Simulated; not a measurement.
# In2Co3S2, r2SCAN: a self-consistent calculation at fixed positions

Program: an electronic-structure code (development build), plane waves with its own PAW datasets. The cell matches entry 7221270 of the Crystallography Open Database, at 1.017 times its volume per atom.

## Input

Lengths are in Å, energies in eV and positions fractional. Keys for the starting density, mixing and convergence are left out.

```yaml
crystal:
  lattice:
    - [5.52460351, 0.0, 0.0]
    - [2.93658559, 4.67950442, 0.0]
    - [2.93658559, 1.62409122, 4.38862571]
  atoms:
    - { symbol: In, position: [0.0, 0.0, 0.0] }
    - { symbol: Co, position: [0.5, 0.0, 0.0] }
    - { symbol: Co, position: [0.0, 0.5, 0.0] }
    - { symbol: Co, position: [0.0, 0.0, 0.5] }
    - { symbol: S, position: [0.279, 0.279, 0.279] }
    - { symbol: S, position: [0.721, 0.721, 0.721] }
    - { symbol: In, position: [0.5, 0.5, 0.5] }
kpoints:
  mp_grid: { grid: [4, 4, 4], shift: [0.0, 0.0, 0.0] }
magnetization:
  spin_polarized: true
scf:
  occupations: { method: fermi_dirac, width: 0.1203 }
hamiltonian:
  pseudopotentials: { kind: paw }
  xc: r2scan
basis:
  ecutwfc: 500
```

## Result

- Free energy: -28432.2867 eV per cell, -4061.7552 eV per atom (its zero depends on the PAW datasets)
- Energy extrapolated to zero smearing: -28432.2196 eV per cell
- Valence electrons: 89
- k-points at the start of the run: 13
- Spin: collinear
- Total spin moment of the cell: about 3.1 μB

Electrons near each atom are the smooth valence density's integral over a sphere (radii in Å: In 1.40, Co 1.39, S 1.32). The spheres may overlap, only waves up to 11 Å⁻¹ are summed, and the values aren't ionic charges. The spin moments are the program's own, from other spheres that don't overlap.

| Atom | Electrons | Spin moment, μB |
|---|---|---|
| In 1 | 11.43 | -0.04 |
| Co 2 | 17.05 | 1.18 |
| Co 3 | 17.05 | 1.18 |
| Co 4 | 17.05 | 1.18 |
| S 5 | 5.59 | -0.03 |
| S 6 | 5.59 | -0.03 |
| In 7 | 11.56 | -0.06 |

Long-wave Fourier components of the smooth valence density, as its integral over the cell times exp(-iG·r), in electrons:

| h k l | d, Å | Re | Im |
|---|---|---|---|
| 1 1 1 | 4.581 | -40.0 | 0.00 |
| 0 0 1 | 4.389 | 13.1 | 0.00 |
| 0 1 0 | 4.389 | 13.1 | 0.00 |
| 1 0 0 | 4.389 | 13.1 | 0.00 |
| 0 1 1 | 3.840 | -2.66 | 0.00 |
| 1 0 1 | 3.840 | -2.66 | 0.00 |
| 1 1 0 | 3.840 | -2.66 | 0.00 |
| 1 1 2 | 2.760 | 5.23 | 0.00 |
| 1 2 1 | 2.760 | 5.23 | 0.00 |
| 2 1 1 | 2.760 | 5.23 | 0.00 |
| 0 1 -1 | 2.674 | 5.81 | 0.00 |
| 1 0 -1 | 2.674 | 5.81 | 0.00 |
| 1 -1 0 | 2.674 | 5.81 | 0.00 |
| 1 2 2 | 2.364 | 8.36 | 0.00 |

This state isn't known to be the ground state.
